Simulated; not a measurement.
# Fe2Si2O6, PBE: a self-consistent calculation at fixed positions

Program: an electronic-structure code (development build), plane waves with its own PAW datasets. The cell is strained, with displaced atoms. It was generated, and needn't be a real material.

## Input

Lengths are in Å, energies in eV and positions fractional. Keys for the starting density, mixing and convergence are left out.

```yaml
crystal:
  lattice:
    - [-0.09159, 5.558535, -0.036426]
    - [5.040331, -2.863551, 0.012535]
    - [0.00281, 0.016591, -2.491024]
  atoms:
    - { symbol: Fe, position: [0.490708, 0.498343, 0.990163] }
    - { symbol: Fe, position: [0.999326, 0.499514, 0.996025] }
    - { symbol: Si, position: [0.99129, 0.994329, 0.996894] }
    - { symbol: Si, position: [0.507446, 0.001523, 0.515829] }
    - { symbol: O, position: [0.702844, 0.005587, 0.001673] }
    - { symbol: O, position: [0.305247, 0.005717, 0.99853] }
    - { symbol: O, position: [0.335655, 0.670671, 0.491157] }
    - { symbol: O, position: [0.65774, 0.325053, 0.498713] }
    - { symbol: O, position: [0.122168, 0.232089, 0.48171] }
    - { symbol: O, position: [0.888694, 0.76907, 0.489054] }
kpoints:
  mp_grid: { grid: [4, 4, 7], shift: [0.0, 0.0, 0.5] }
magnetization:
  spin_polarized: false
scf:
  occupations: { method: gaussian, width: 0.02 }
  lower_state_search: "off"
hamiltonian:
  pseudopotentials: { kind: paw }
  xc: pbe
basis:
  ecutwfc: 420
```

## Result

- Free energy: -13632.1048 eV per cell, -1363.2105 eV per atom (its zero depends on the PAW datasets)
- Energy extrapolated to zero smearing: -13632.1033 eV per cell
- Valence electrons: 76
- k-points at the start of the run: 58
- Spin: not polarised

Electrons near each atom are the smooth valence density's integral over a sphere (radii in Å: Fe 1.40, Si 1.40, O 0.95). The spheres may overlap, only waves up to 11 Å⁻¹ are summed, and the values aren't ionic charges.

| Atom | Electrons |
|---|---|
| Fe 1 | 16.10 |
| Fe 2 | 16.10 |
| Si 3 | 8.48 |
| Si 4 | 9.28 |
| O 5 | 6.26 |
| O 6 | 6.19 |
| O 7 | 5.93 |
| O 8 | 5.94 |
| O 9 | 6.01 |
| O 10 | 6.04 |

Long-wave Fourier components of the smooth valence density, as the integral over the cell of the density times exp(-iG·r), in electrons:

| h k l | d, Å | Re | Im |
|---|---|---|---|
| 0 1 0 | 4.992 | -16.0 | -0.60 |
| 1 -1 0 | 4.925 | -0.73 | 0.42 |
| 1 0 0 | 4.787 | -1.07 | -0.85 |
| 1 -2 0 | 2.898 | 0.96 | -0.53 |
| 1 1 0 | 2.814 | 0.77 | 1.41 |
| 2 -1 0 | 2.778 | -10.1 | -1.42 |
| 0 2 0 | 2.496 | 17.2 | -0.31 |
| 0 0 1 | 2.491 | 12.6 | -0.03 |
| 2 -2 0 | 2.463 | 12.2 | 0.76 |
| 2 0 0 | 2.394 | 12.1 | 1.36 |
| 1 -1 1 | 2.232 | -3.22 | 0.56 |
| 0 1 1 | 2.231 | -9.13 | -1.07 |
| 0 1 -1 | 2.227 | -9.11 | 0.42 |
| 1 0 1 | 2.221 | -3.36 | -0.97 |

This state isn't known to be the ground state. Spin polarisation was switched off, and a magnetic state may lie much lower.
